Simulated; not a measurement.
# O6V4, PBE: a self-consistent calculation at fixed positions

Program: an electronic-structure code (development build), plane waves with its own PAW datasets. The cell matches entry 1539770 of the Crystallography Open Database, at 1.000 times its volume per atom.

## Input

Lengths are in Å, energies in eV and positions fractional. Keys for the starting density, mixing and convergence are left out.

```yaml
crystal:
  lattice:
    - [4.3, 2.501, 0.0]
    - [4.3, -2.501, 0.0]
    - [5.57146, 0.0, -4.64691]
  atoms:
    - { symbol: O, position: [0.193, 0.503, 0.245] }
    - { symbol: O, position: [0.497, 0.807, 0.255] }
    - { symbol: O, position: [0.807, 0.497, 0.755] }
    - { symbol: O, position: [0.503, 0.193, 0.745] }
    - { symbol: O, position: [0.191, 0.809, 0.75] }
    - { symbol: O, position: [0.809, 0.191, 0.25] }
    - { symbol: V, position: [0.7717, 0.7701, 0.9553] }
    - { symbol: V, position: [0.2299, 0.2283, 0.5447] }
    - { symbol: V, position: [0.2283, 0.2299, 0.0447] }
    - { symbol: V, position: [0.7701, 0.7717, 0.4553] }
kpoints:
  mp_grid: { grid: [5, 5, 4], shift: [0.0, 0.0, 0.5] }
magnetization:
  spin_polarized: false
scf:
  occupations: { method: fermi_dirac }
  lower_state_search: "off"
hamiltonian:
  pseudopotentials: { kind: paw }
  xc: pbe
basis:
  ecutwfc: 420
```

## Result

- Free energy: -15052.0297 eV per cell, -1505.2030 eV per atom (its zero depends on the PAW datasets)
- Energy extrapolated to zero smearing: -15051.9163 eV per cell
- Valence electrons: 88
- k-points at the start of the run: 30
- Spin: not polarised

Electrons near each atom are the smooth valence density's integral over a sphere (radii in Å: O 0.95, V 1.40). The spheres may overlap, only waves up to 11 Å⁻¹ are summed, and the values aren't ionic charges.

| Atom | Electrons |
|---|---|
| O 1 | 5.74 |
| O 2 | 5.74 |
| O 3 | 5.74 |
| O 4 | 5.74 |
| O 5 | 6.23 |
| O 6 | 6.23 |
| V 7 | 14.33 |
| V 8 | 14.33 |
| V 9 | 14.33 |
| V 10 | 14.33 |

Long-wave Fourier components of the smooth valence density, as its integral over the cell times exp(-iG·r), in electrons:

| h k l | d, Å | Re | Im |
|---|---|---|---|
| 1 0 1 | 4.109 | 0.22 | 0.00 |
| 0 1 1 | 4.109 | -0.22 | 0.00 |
| 1 0 0 | 3.703 | 2.14 | 0.00 |
| 0 1 0 | 3.703 | 2.14 | 0.00 |
| 1 1 2 | 3.603 | -37.8 | 0.00 |
| 1 1 0 | 2.754 | -27.4 | 0.00 |
| 0 1 2 | 2.690 | -10.9 | 0.00 |
| 1 0 2 | 2.690 | -10.9 | 0.00 |
| 1 -1 0 | 2.501 | 17.3 | 0.00 |
| 1 2 2 | 2.486 | -6.76 | 0.00 |
| 2 1 2 | 2.486 | -6.76 | 0.00 |
| 0 1 -1 | 2.362 | -0.59 | 0.00 |
| 1 0 -1 | 2.362 | 0.59 | 0.00 |
| 0 0 2 | 2.324 | 1.15 | 0.00 |

This state isn't known to be the ground state.
